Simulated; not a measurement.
# B4La2Ni5, PBE: a self-consistent calculation at fixed positions

Program: an electronic-structure code (development build), plane waves with its own PAW datasets. The cell is a slab in vacuum. It was generated, and needn't be a real material.

## Input

Lengths are in Å, energies in eV and positions fractional. Keys for the starting density, mixing and convergence are left out.

```yaml
crystal:
  lattice:
    - [5.444349, 0.0, 0.0]
    - [-0.095291, 6.215207, 0.0]
    - [0.0, 0.0, 20.12628499]
  atoms:
    - { symbol: B, position: [0.358852, 0.039953, 0.52836366] }
    - { symbol: B, position: [0.029914, 0.485552, 0.57766672] }
    - { symbol: La, position: [0.652458, 0.746284, 0.45599895] }
    - { symbol: La, position: [0.117602, 0.407581, 0.42233328] }
    - { symbol: Ni, position: [0.978241, 0.103145, 0.54110179] }
    - { symbol: Ni, position: [0.605463, 0.248025, 0.44736884] }
    - { symbol: Ni, position: [0.38453, 0.369653, 0.55132121] }
    - { symbol: Ni, position: [0.200292, 0.967196, 0.42635281] }
    - { symbol: Ni, position: [0.156316, 0.764277, 0.54760185] }
    - { symbol: B, position: [0.756586, 0.379555, 0.53419168] }
    - { symbol: B, position: [0.617956, 0.130231, 0.55849562] }
kpoints:
  mp_grid: { grid: [4, 3, 1], shift: [0.5, 0.0, 0.0] }
magnetization:
  spin_polarized: false
scf:
  occupations: { method: gaussian, width: 0.2991 }
  lower_state_search: "off"
hamiltonian:
  pseudopotentials: { kind: paw }
  xc: pbe
efield:
  axis: 3
  dipole_correction: true
  amplitude: 0.171
basis:
  ecutwfc: 420
```

## Result

- Free energy: -42318.2666 eV per cell, -3847.1151 eV per atom (its zero depends on the PAW datasets)
- Energy extrapolated to zero smearing: -42318.0663 eV per cell
- Valence electrons: 124
- k-points at the start of the run: 6
- Spin: not polarised

Electrons near each atom are the smooth valence density's integral over a sphere (radii in Å: B 1.15, La 1.40, Ni 1.38). The spheres may overlap, only waves up to 11 Å⁻¹ are summed, and the values aren't ionic charges.

| Atom | Electrons |
|---|---|
| B 1 | 3.03 |
| B 2 | 2.61 |
| La 3 | 8.22 |
| La 4 | 8.25 |
| Ni 5 | 17.85 |
| Ni 6 | 17.62 |
| Ni 7 | 17.97 |
| Ni 8 | 17.40 |
| Ni 9 | 17.71 |
| B 10 | 3.03 |
| B 11 | 3.13 |

Long-wave Fourier components of the smooth valence density, as its integral over the cell times exp(-iG·r), in electrons:

| h k l | d, Å | Re | Im |
|---|---|---|---|
| 0 0 1 | 20.126 | -115 | -2.60 |
| 0 0 2 | 10.063 | 90.7 | 2.73 |
| 0 0 3 | 6.709 | -57.1 | 0.73 |
| 0 1 0 | 6.215 | 12.9 | -19.6 |
| 0 1 1 | 5.939 | -13.2 | 13.8 |
| 0 1 -1 | 5.939 | -11.1 | 22.9 |
| 1 0 0 | 5.444 | 5.45 | -24.9 |
| 0 1 2 | 5.288 | 11.9 | -6.89 |
| 0 1 -2 | 5.288 | 8.09 | -22.7 |
| 1 0 1 | 5.255 | -2.79 | 26.1 |
| 1 0 -1 | 5.255 | -6.65 | 18.7 |
| 0 0 4 | 5.032 | 21.5 | -7.22 |
| 1 0 2 | 4.788 | -1.87 | -23.0 |
| 1 0 -2 | 4.788 | 7.57 | -7.89 |

This state isn't known to be the ground state.
